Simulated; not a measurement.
# Sr4F4Bi4S9, r2SCAN: a self-consistent calculation at fixed positions

Program: an electronic-structure code (development build), plane waves with its own PAW datasets. The cell is a crystal's, with a point defect. It was generated, and needn't be a real material.

## Input

Lengths are in Å, energies in eV and positions fractional. Keys for the starting density, mixing and convergence are left out.

```yaml
crystal:
  lattice:
    - [8.616407, 0.175233, 0.044429]
    - [0.087616, 4.153528, -0.034649]
    - [0.075232, -0.117342, 14.414166]
  atoms:
    - { symbol: Sr, position: [0.112891, 0.204095, 0.109373] }
    - { symbol: Sr, position: [0.624696, 0.259476, 0.10109] }
    - { symbol: Sr, position: [0.391986, 0.753509, 0.900782] }
    - { symbol: Sr, position: [0.890397, 0.716465, 0.903738] }
    - { symbol: F, position: [0.362996, 0.253718, 0.998161] }
    - { symbol: F, position: [0.87021, 0.213424, 0.991399] }
    - { symbol: F, position: [0.120282, 0.747943, 0.007263] }
    - { symbol: F, position: [0.630573, 0.812714, 7.9e-05] }
    - { symbol: Bi, position: [0.129991, 0.263596, 0.632777] }
    - { symbol: Bi, position: [0.626296, 0.247508, 0.632658] }
    - { symbol: Bi, position: [0.349465, 0.760763, 0.360361] }
    - { symbol: Bi, position: [0.857416, 0.747693, 0.374387] }
    - { symbol: S, position: [0.129577, 0.220313, 0.37907] }
    - { symbol: S, position: [0.631716, 0.287126, 0.362687] }
    - { symbol: S, position: [0.408216, 0.78246, 0.619556] }
    - { symbol: S, position: [0.854342, 0.757589, 0.616786] }
    - { symbol: S, position: [0.121861, 0.210368, 0.820225] }
    - { symbol: S, position: [0.613801, 0.240974, 0.813373] }
    - { symbol: S, position: [0.355091, 0.761091, 0.180626] }
    - { symbol: S, position: [0.895052, 0.740838, 0.184836] }
    - { symbol: S, position: [0.650179, 0.685198, 0.488538] }
kpoints:
  mp_grid: { grid: [2, 4, 2], shift: [0.0, 0.0, 0.5] }
magnetization:
  spin_polarized: false
scf:
  occupations: { method: fermi_dirac }
  lower_state_search: "off"
hamiltonian:
  pseudopotentials: { kind: paw }
  xc: r2scan
basis:
  ecutwfc: 500
```

## Result

- Free energy: -75278.7312 eV per cell, -3584.7015 eV per atom (its zero depends on the PAW datasets)
- Energy extrapolated to zero smearing: -75278.6809 eV per cell
- Valence electrons: 182
- k-points at the start of the run: 8
- Spin: not polarised

Electrons near each atom are the smooth valence density's integral over a sphere (radii in Å: Sr 1.40, F 0.96, Bi 1.40, S 1.32). The spheres may overlap, only waves up to 11 Å⁻¹ are summed, and the values aren't ionic charges.

| Atom | Electrons |
|---|---|
| Sr 1 | 8.01 |
| Sr 2 | 7.95 |
| Sr 3 | 7.97 |
| Sr 4 | 7.99 |
| F 5 | 6.73 |
| F 6 | 6.74 |
| F 7 | 6.73 |
| F 8 | 6.74 |
| Bi 9 | 12.49 |
| Bi 10 | 12.66 |
| Bi 11 | 12.61 |
| Bi 12 | 12.68 |
| S 13 | 5.20 |
| S 14 | 5.21 |
| S 15 | 5.20 |
| S 16 | 5.19 |
| S 17 | 5.21 |
| S 18 | 5.28 |
| S 19 | 5.28 |
| S 20 | 5.27 |
| S 21 | 5.36 |

Long-wave Fourier components of the smooth valence density, as the integral over the cell of the density times exp(-iG·r), in electrons:

| h k l | d, Å | Re | Im |
|---|---|---|---|
| 0 0 1 | 14.412 | 6.91 | -1.50 |
| 1 0 0 | 8.610 | -2.28 | 4.57 |
| 1 0 1 | 7.427 | 1.95 | -7.61 |
| 1 0 -1 | 7.356 | 6.03 | -2.71 |
| 0 0 2 | 7.206 | 23.1 | 0.40 |
| 1 0 2 | 5.556 | -1.33 | 6.64 |
| 1 0 -2 | 5.497 | -0.60 | 5.67 |
| 0 0 3 | 4.804 | 42.5 | 1.44 |
| 2 0 0 | 4.305 | -4.66 | -5.38 |
| 1 0 3 | 4.215 | -0.08 | -3.64 |
| 1 0 -3 | 4.176 | -0.78 | -0.30 |
| 0 1 0 | 4.151 | 4.28 | 3.69 |
| 2 0 1 | 4.138 | 24.7 | 10.0 |
| 2 0 -1 | 4.113 | -10.6 | -1.63 |

This state isn't known to be the ground state.
